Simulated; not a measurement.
# Pd2Se2, r2SCAN: a self-consistent calculation at fixed positions

Program: an electronic-structure code (development build), plane waves with its own PAW datasets. The cell is a known structure type with other elements put in, at an estimated volume. It was generated, and needn't be a real material.

## Input

Lengths are in Å, energies in eV and positions fractional. Keys for the starting density, mixing and convergence are left out.

```yaml
crystal:
  lattice:
    - [5.54444712, 2.77222356, 2.77222356]
    - [2.77222356, 5.54444712, 2.77222356]
    - [2.77222356, 2.77222356, 5.54444712]
  atoms:
    - { symbol: Pd, position: [0.0, 0.0, 0.0], spin: 2.0 }
    - { symbol: Pd, position: [0.5, 0.5, 0.5], spin: 2.0 }
    - { symbol: Se, position: [0.25, 0.25, 0.25] }
    - { symbol: Se, position: [0.75, 0.75, 0.75] }
kpoints:
  mp_grid: { grid: [5, 5, 5], shift: [0.5, 0.5, 0.5] }
magnetization:
  spin_polarized: true
scf:
  occupations: { method: fermi_dirac }
hamiltonian:
  pseudopotentials: { kind: paw }
  xc: r2scan
basis:
  ecutwfc: 500
```

## Result

- Free energy: -24928.1931 eV per cell, -6232.0483 eV per atom (its zero depends on the PAW datasets)
- Energy extrapolated to zero smearing: -24928.1464 eV per cell
- Valence electrons: 68
- k-points at the start of the run: 19
- Spin: collinear, with every site's spin moment under 0.01 μB

Electrons near each atom are the smooth valence density's integral over a sphere (radii in Å: Pd 1.40, Se 1.40). The spheres may overlap, only waves up to 11 Å⁻¹ are summed, and the values aren't ionic charges.

| Atom | Electrons |
|---|---|
| Pd 1 | 17.01 |
| Pd 2 | 17.01 |
| Se 3 | 14.87 |
| Se 4 | 14.87 |

Long-wave Fourier components of the smooth valence density, as the integral over the cell of the density times exp(-iG·r), in electrons:

| h k l | d, Å | Re | Im |
|---|---|---|---|
| 0 1 1 | 3.201 | 1.87 | 0.00 |
| 1 0 1 | 3.201 | 1.87 | 0.00 |
| 1 1 0 | 3.201 | 1.87 | 0.00 |
| 2 2 2 | 3.201 | 1.88 | 0.00 |
| 1 1 2 | 2.772 | 42.3 | 0.00 |
| 1 2 1 | 2.772 | 42.3 | 0.00 |
| 2 1 1 | 2.772 | 42.3 | 0.00 |
| 1 -1 0 | 1.960 | 29.7 | 0.00 |
| 1 0 -1 | 1.960 | 29.7 | 0.00 |
| 2 3 3 | 1.960 | 29.7 | 0.00 |
| 0 1 -1 | 1.960 | 29.7 | 0.00 |
| 3 2 3 | 1.960 | 29.7 | 0.00 |
| 3 3 2 | 1.960 | 29.7 | 0.00 |
| 1 2 3 | 1.672 | -1.95 | 0.00 |

This state isn't known to be the ground state.
